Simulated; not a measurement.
# Mn2Sb2, LDA +U: a self-consistent calculation at fixed positions

Program: an electronic-structure code (development build), plane waves with its own PAW datasets. The cell is a known structure type with other elements put in, at an estimated volume. It was generated, and needn't be a real material.

## Input

Lengths are in Å, energies in eV and positions fractional. Keys for the starting density, mixing and convergence are left out.

```yaml
crystal:
  lattice:
    - [5.583236, 2.791618, 2.791618]
    - [2.791618, 5.583236, 2.791618]
    - [2.791618, 2.791618, 5.583236]
  atoms:
    - { symbol: Mn, position: [0.0, 0.0, 0.0], spin: 4.0 }
    - { symbol: Mn, position: [0.5, 0.5, 0.5], spin: 4.0 }
    - { symbol: Sb, position: [0.25, 0.25, 0.25] }
    - { symbol: Sb, position: [0.75, 0.75, 0.75] }
kpoints:
  mp_grid: { grid: [5, 5, 5], shift: [0.5, 0.5, 0.5] }
magnetization:
  spin_polarized: true
scf:
  occupations: { method: fermi_dirac, width: 0.0792 }
hamiltonian:
  pseudopotentials: { kind: paw }
  xc: lda
  hubbard:
    projectors: all-electron-ortho-atomic
    sites: [{ species: Mn, l: d, u_eff: 5.92 }]
basis:
  ecutwfc: 420
```

## Result

- Free energy: -20348.6445 eV per cell, -5087.1611 eV per atom (its zero depends on the PAW datasets)
- Energy extrapolated to zero smearing: -20348.6284 eV per cell
- Valence electrons: 60
- k-points at the start of the run: 19
- Spin: collinear
- Total spin moment of the cell: about 8.6 μB

Electrons near each atom are the smooth valence density's integral over a sphere (radii in Å: Mn 1.40, Sb 1.40). The spheres may overlap, only waves up to 11 Å⁻¹ are summed, and the values aren't ionic charges. The spin moments are the program's own, from other spheres that don't overlap.

| Atom | Electrons | Spin moment, μB |
|---|---|---|
| Mn 1 | 14.04 | 4.38 |
| Mn 2 | 14.04 | 4.38 |
| Sb 3 | 13.28 | -0.18 |
| Sb 4 | 13.28 | -0.18 |

Long-wave Fourier components of the smooth valence density, as its integral over the cell times exp(-iG·r), in electrons:

| h k l | d, Å | Re | Im |
|---|---|---|---|
| 0 1 1 | 3.224 | 2.57 | 0.00 |
| 1 0 1 | 3.224 | 2.57 | 0.00 |
| 1 1 0 | 3.224 | 2.57 | 0.00 |
| 2 2 2 | 3.224 | 2.57 | 0.00 |
| 1 1 2 | 2.792 | 36.3 | 0.00 |
| 1 2 1 | 2.792 | 36.3 | 0.00 |
| 2 1 1 | 2.792 | 36.3 | 0.00 |
| 0 1 -1 | 1.974 | 26.3 | 0.00 |
| 1 0 -1 | 1.974 | 26.3 | 0.00 |
| 1 -1 0 | 1.974 | 26.3 | 0.00 |
| 2 3 3 | 1.974 | 26.3 | 0.00 |
| 3 2 3 | 1.974 | 26.3 | 0.00 |
| 3 3 2 | 1.974 | 26.3 | 0.00 |
| 0 0 2 | 1.683 | 3.15 | 0.00 |

This state isn't known to be the ground state.
